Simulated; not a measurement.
# Cr8As6, PBE: a self-consistent calculation at fixed positions

Program: an electronic-structure code (development build), plane waves with its own PAW datasets. The cell is a slab in vacuum. It was generated, and needn't be a real material.

## Input

Lengths are in Å, energies in eV and positions fractional. Keys for the starting density, mixing and convergence are left out.

```yaml
crystal:
  lattice:
    - [9.044297, 0.0, 0.0]
    - [-0.161638, 3.47726, 0.0]
    - [0.0, 0.0, 22.61440229]
  atoms:
    - { symbol: Cr, position: [0.616796, 0.476828, 0.46420845] }
    - { symbol: As, position: [0.769879, 0.433431, 0.56264958] }
    - { symbol: Cr, position: [0.85535, 0.951846, 0.62210366] }
    - { symbol: As, position: [0.103442, 0.953981, 0.58513017] }
    - { symbol: Cr, position: [0.500352, 0.944824, 0.37586667] }
    - { symbol: Cr, position: [0.294441, 0.500534, 0.41870009] }
    - { symbol: As, position: [0.067778, 0.463759, 0.45830788] }
    - { symbol: Cr, position: [0.556082, 0.982512, 0.58353908] }
    - { symbol: As, position: [0.436157, 0.432144, 0.62413333] }
    - { symbol: As, position: [0.41509, 0.965065, 0.48554144] }
    - { symbol: As, position: [0.765243, 0.955665, 0.41104028] }
    - { symbol: Cr, position: [0.000621, 0.980259, 0.37802316] }
    - { symbol: Cr, position: [0.911539, 0.93608, 0.50349466] }
    - { symbol: Cr, position: [0.253738, 0.473951, 0.53890788] }
kpoints:
  mp_grid: { grid: [2, 5, 1], shift: [0.5, 0.5, 0.0] }
magnetization:
  spin_polarized: false
scf:
  occupations: { method: fermi_dirac, width: 0.0171 }
  lower_state_search: "off"
hamiltonian:
  pseudopotentials: { kind: paw }
  xc: pbe
efield:
  axis: 3
  dipole_correction: true
basis:
  ecutwfc: 420
```

## Result

- Free energy: -56146.6923 eV per cell, -4010.4780 eV per atom (its zero depends on the PAW datasets)
- Energy extrapolated to zero smearing: -56146.6746 eV per cell
- Valence electrons: 202
- k-points at the start of the run: 5
- Spin: not polarised

Electrons near each atom are the smooth valence density's integral over a sphere (radii in Å: Cr 1.40, As 1.40). The spheres may overlap, only waves up to 11 Å⁻¹ are summed, and the values aren't ionic charges.

| Atom | Electrons |
|---|---|
| Cr 1 | 13.36 |
| As 2 | 14.49 |
| Cr 3 | 13.42 |
| As 4 | 14.21 |
| Cr 5 | 13.05 |
| Cr 6 | 13.42 |
| As 7 | 14.48 |
| Cr 8 | 13.67 |
| As 9 | 14.30 |
| As 10 | 14.41 |
| As 11 | 14.39 |
| Cr 12 | 13.17 |
| Cr 13 | 13.57 |
| Cr 14 | 13.53 |

Long-wave Fourier components of the smooth valence density, as its integral over the cell times exp(-iG·r), in electrons:

| h k l | d, Å | Re | Im |
|---|---|---|---|
| 0 0 1 | 22.614 | -174 | 1.65 |
| 0 0 2 | 11.307 | 103 | -2.31 |
| 1 0 0 | 9.034 | -4.84 | 5.77 |
| 1 0 1 | 8.390 | 0.56 | -5.96 |
| 1 0 -1 | 8.390 | 5.53 | -1.81 |
| 0 0 3 | 7.538 | -23.8 | 1.41 |
| 1 0 2 | 7.058 | 4.83 | 1.43 |
| 1 0 -2 | 7.058 | -2.74 | -3.06 |
| 1 0 3 | 5.788 | -8.02 | 5.97 |
| 1 0 -3 | 5.788 | -1.15 | 5.94 |
| 0 0 4 | 5.654 | -31.6 | 0.99 |
| 1 0 4 | 4.793 | 7.14 | -12.6 |
| 1 0 -4 | 4.793 | 3.42 | -5.42 |
| 0 0 5 | 4.523 | 48.0 | -4.29 |

This state isn't known to be the ground state.
